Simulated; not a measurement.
# Rh3Tl3S3, PBE: a self-consistent calculation at fixed positions

Program: an electronic-structure code (development build), plane waves with its own PAW datasets. The cell is a known structure type with other elements put in, then strained and with its atoms displaced. It was generated, and needn't be a real material.

## Input

Lengths are in Å, energies in eV and positions fractional. Keys for the starting density, mixing and convergence are left out.

```yaml
crystal:
  lattice:
    - [7.449373, 0.107654, -0.061409]
    - [-3.631455, 6.389711, 0.057726]
    - [-0.031041, 0.015772, 3.830626]
  atoms:
    - { symbol: Rh, position: [0.998615, 0.997643, 0.488313] }
    - { symbol: Tl, position: [0.230635, 0.995529, 0.012907] }
    - { symbol: Tl, position: [0.753949, 0.764715, 0.98979] }
    - { symbol: Tl, position: [0.983561, 0.228275, 0.98107] }
    - { symbol: Rh, position: [0.325374, 0.661102, 0.998955] }
    - { symbol: Rh, position: [0.659357, 0.331713, 0.010441] }
    - { symbol: S, position: [0.592243, 0.974899, 0.51418] }
    - { symbol: S, position: [0.423776, 0.413379, 0.487853] }
    - { symbol: S, position: [0.993241, 0.568467, 0.532533] }
kpoints:
  mp_grid: { grid: [3, 3, 5], shift: [0.0, 0.0, 0.0] }
magnetization:
  spin_polarized: false
scf:
  occupations: { method: fermi_dirac }
  lower_state_search: "off"
hamiltonian:
  pseudopotentials: { kind: paw }
  xc: pbe
basis:
  ecutwfc: 420
```

## Result

- Free energy: -56242.9600 eV per cell, -6249.2178 eV per atom (its zero depends on the PAW datasets)
- Energy extrapolated to zero smearing: -56242.8369 eV per cell
- Valence electrons: 108
- k-points at the start of the run: 23
- Spin: not polarised

Electrons near each atom are the smooth valence density's integral over a sphere (radii in Å: Rh 1.40, Tl 1.40, S 1.32). The spheres may overlap, only waves up to 11 Å⁻¹ are summed, and the values aren't ionic charges.

| Atom | Electrons |
|---|---|
| Rh 1 | 16.50 |
| Tl 2 | 11.40 |
| Tl 3 | 11.38 |
| Tl 4 | 11.41 |
| Rh 5 | 15.82 |
| Rh 6 | 15.82 |
| S 7 | 5.02 |
| S 8 | 5.00 |
| S 9 | 5.01 |

Long-wave Fourier components of the smooth valence density, as its integral over the cell times exp(-iG·r), in electrons:

| h k l | d, Å | Re | Im |
|---|---|---|---|
| 1 0 0 | 6.529 | 9.13 | 1.27 |
| 0 1 0 | 6.441 | 9.39 | 0.52 |
| 1 -1 0 | 6.367 | 9.54 | 1.05 |
| 0 0 1 | 3.830 | 27.4 | -0.04 |
| 1 1 0 | 3.768 | 27.8 | -7.75 |
| 2 -1 0 | 3.723 | 22.9 | 10.3 |
| 1 -2 0 | 3.674 | 27.9 | -7.91 |
| 1 0 -1 | 3.318 | -11.5 | -1.13 |
| 1 -1 -1 | 3.309 | -10.3 | 0.88 |
| 0 1 1 | 3.305 | -12.4 | -1.32 |
| 1 0 1 | 3.289 | -12.9 | 0.70 |
| 0 1 -1 | 3.280 | -11.0 | 0.81 |
| 2 0 0 | 3.265 | -1.57 | -0.84 |
| 1 -1 1 | 3.256 | -14.6 | -1.20 |

This state isn't known to be the ground state.
